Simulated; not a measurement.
# Fe2C2O6, r2SCAN: a self-consistent calculation at fixed positions

Program: an electronic-structure code (development build), plane waves with its own PAW datasets. The cell matches entry 9015167 of the Crystallography Open Database, at 0.963 times its volume per atom.

## Input

Lengths are in Å, energies in eV and positions fractional. Keys for the starting density, mixing and convergence are left out.

```yaml
crystal:
  lattice:
    - [2.23088148, 1.28799713, 4.43313027]
    - [-2.23088148, 1.28799713, 4.43313027]
    - [0.0, -2.57600413, 4.43313027]
  atoms:
    - { symbol: Fe, position: [0.0, 0.0, 0.0] }
    - { symbol: Fe, position: [0.5, 0.5, 0.5] }
    - { symbol: C, position: [0.25, 0.25, 0.25] }
    - { symbol: C, position: [0.75, 0.75, 0.75] }
    - { symbol: O, position: [0.5279, 0.9721, 0.25] }
    - { symbol: O, position: [0.25, 0.5279, 0.9721] }
    - { symbol: O, position: [0.9721, 0.25, 0.5279] }
    - { symbol: O, position: [0.4721, 0.0279, 0.75] }
    - { symbol: O, position: [0.75, 0.4721, 0.0279] }
    - { symbol: O, position: [0.0279, 0.75, 0.4721] }
kpoints:
  mp_grid: { grid: [5, 5, 5], shift: [0.0, 0.0, 0.0] }
magnetization:
  spin_polarized: false
scf:
  occupations: { method: fermi_dirac }
  lower_state_search: "off"
hamiltonian:
  pseudopotentials: { kind: paw }
  xc: r2scan
basis:
  ecutwfc: 500
```

## Result

- Free energy: -12882.5858 eV per cell, -1288.2586 eV per atom (its zero depends on the PAW datasets)
- Energy extrapolated to zero smearing: -12882.5857 eV per cell
- Valence electrons: 76
- k-points at the start of the run: 19
- Spin: not polarised

Electrons near each atom are the smooth valence density's integral over a sphere (radii in Å: Fe 1.40, C 1.06, O 0.95). The spheres may overlap, only waves up to 11 Å⁻¹ are summed, and the values aren't ionic charges.

| Atom | Electrons |
|---|---|
| Fe 1 | 16.51 |
| Fe 2 | 16.51 |
| C 3 | 6.56 |
| C 4 | 6.56 |
| O 5 | 6.14 |
| O 6 | 6.14 |
| O 7 | 6.14 |
| O 8 | 6.14 |
| O 9 | 6.14 |
| O 10 | 6.14 |

Long-wave Fourier components of the smooth valence density, as its integral over the cell times exp(-iG·r), in electrons:

| h k l | d, Å | Re | Im |
|---|---|---|---|
| 1 0 1 | 3.341 | 13.5 | 0.00 |
| 1 1 0 | 3.341 | 13.5 | 0.00 |
| 0 1 1 | 3.341 | 13.5 | 0.00 |
| 1 1 2 | 2.520 | 28.9 | 0.00 |
| 1 2 1 | 2.520 | 28.9 | 0.00 |
| 2 1 1 | 2.520 | 28.9 | 0.00 |
| 0 1 -1 | 2.231 | 12.3 | 0.00 |
| 1 0 -1 | 2.231 | 12.3 | 0.00 |
| 1 -1 0 | 2.231 | 12.3 | 0.00 |
| 2 2 2 | 2.217 | -4.89 | 0.00 |
| 1 0 2 | 1.993 | 14.0 | 0.00 |
| 0 1 2 | 1.993 | -14.0 | 0.00 |
| 1 2 0 | 1.993 | -14.0 | 0.00 |
| 2 1 0 | 1.993 | 14.0 | 0.00 |

This state isn't known to be the ground state.
